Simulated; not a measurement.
# SmBa2SbO6, a composed functional +U: a self-consistent calculation at fixed positions

Program: an electronic-structure code (development build), plane waves with its own PAW datasets. The cell is a slab in vacuum. It was generated, and needn't be a real material.

## Input

Lengths are in Å, energies in eV and positions fractional. Keys for the starting density, mixing and convergence are left out.

```yaml
crystal:
  lattice:
    - [5.937734, 0.0, 0.0]
    - [2.852079, -9.72153, 0.0]
    - [0.0, 0.0, 19.08212872]
  atoms:
    - { symbol: Sm, position: [0.744309, 0.921239, 0.55455704] }
    - { symbol: Ba, position: [0.281109, 0.81843, 0.45089004] }
    - { symbol: Ba, position: [0.932761, 0.54619, 0.51672057] }
    - { symbol: Sb, position: [0.119627, 0.182761, 0.48854209] }
    - { symbol: O, position: [0.273874, 0.304523, 0.4546618] }
    - { symbol: O, position: [0.405316, 0.054957, 0.5126886] }
    - { symbol: O, position: [0.935674, 0.059263, 0.51883501] }
    - { symbol: O, position: [0.817167, 0.30685, 0.45323108] }
    - { symbol: O, position: [0.794872, 0.808602, 0.44544297] }
    - { symbol: O, position: [0.432935, 0.549933, 0.52037279] }
kpoints:
  mp_grid: { grid: [3, 2, 1], shift: [0.0, 0.5, 0.0] }
magnetization:
  spin_polarized: true
scf:
  occupations: { method: fermi_dirac }
hamiltonian:
  pseudopotentials: { kind: paw }
  xc: { exchange: rpbe, correlation: pbe }
  hubbard:
    projectors: all-electron-ortho-atomic
    sites: [{ species: Sm, l: f, u_eff: 4.0 }]
efield:
  axis: 3
  dipole_correction: true
basis:
  ecutwfc: 420
```

## Result

- Free energy: -30079.5871 eV per cell, -3007.9587 eV per atom (its zero depends on the PAW datasets)
- Energy extrapolated to zero smearing: -30079.4916 eV per cell
- Valence electrons: 87
- k-points at the start of the run: 3
- Spin: collinear
- Total spin moment of the cell: about 6.2 μB

Electrons near each atom are the smooth valence density's integral over a sphere (radii in Å: Sm 1.40, Ba 1.40, Sb 1.40, O 0.95). The spheres may overlap, only waves up to 11 Å⁻¹ are summed, and the values aren't ionic charges. The spin moments are the program's own, from other spheres that don't overlap.

| Atom | Electrons | Spin moment, μB |
|---|---|---|
| Sm 1 | 13.93 | 5.28 |
| Ba 2 | 7.32 | 0.00 |
| Ba 3 | 7.32 | -0.01 |
| Sb 4 | 13.93 | 0.00 |
| O 5 | 5.58 | 0.09 |
| O 6 | 5.72 | -0.02 |
| O 7 | 5.69 | -0.04 |
| O 8 | 5.47 | 0.18 |
| O 9 | 5.50 | -0.06 |
| O 10 | 5.37 | 0.41 |

Eigenvalues of the Hubbard occupation matrices (spin up; spin down):

- Sm 1 4f: 0.01 0.62 0.99 0.99 0.99 1.00 1.00; 0.00 0.00 0.00 0.01 0.01 0.01 0.01

Long-wave Fourier components of the smooth valence density, as its integral over the cell times exp(-iG·r), in electrons:

| h k l | d, Å | Re | Im |
|---|---|---|---|
| 0 0 1 | 19.082 | -83.3 | -1.38 |
| 0 1 0 | 9.722 | 17.3 | -3.52 |
| 0 0 2 | 9.541 | 73.0 | 2.51 |
| 0 1 1 | 8.662 | -18.6 | 6.95 |
| 0 1 -1 | 8.662 | -13.9 | 1.41 |
| 0 1 2 | 6.809 | 18.1 | -11.0 |
| 0 1 -2 | 6.809 | 9.11 | -0.86 |
| 0 0 3 | 6.361 | -58.3 | -3.16 |
| 1 0 0 | 5.698 | 11.5 | 2.59 |
| 1 1 0 | 5.660 | -11.2 | -3.55 |
| 1 0 1 | 5.459 | -16.0 | -3.10 |
| 1 0 -1 | 5.459 | -6.42 | -0.58 |
| 1 1 1 | 5.426 | 6.00 | 2.82 |
| 1 1 -1 | 5.426 | 15.3 | 5.25 |

A later search on this cell and these settings reached a lower state, so the state above isn't the ground state. An open f shell has many self-consistent states, and a run often ends in a higher one.
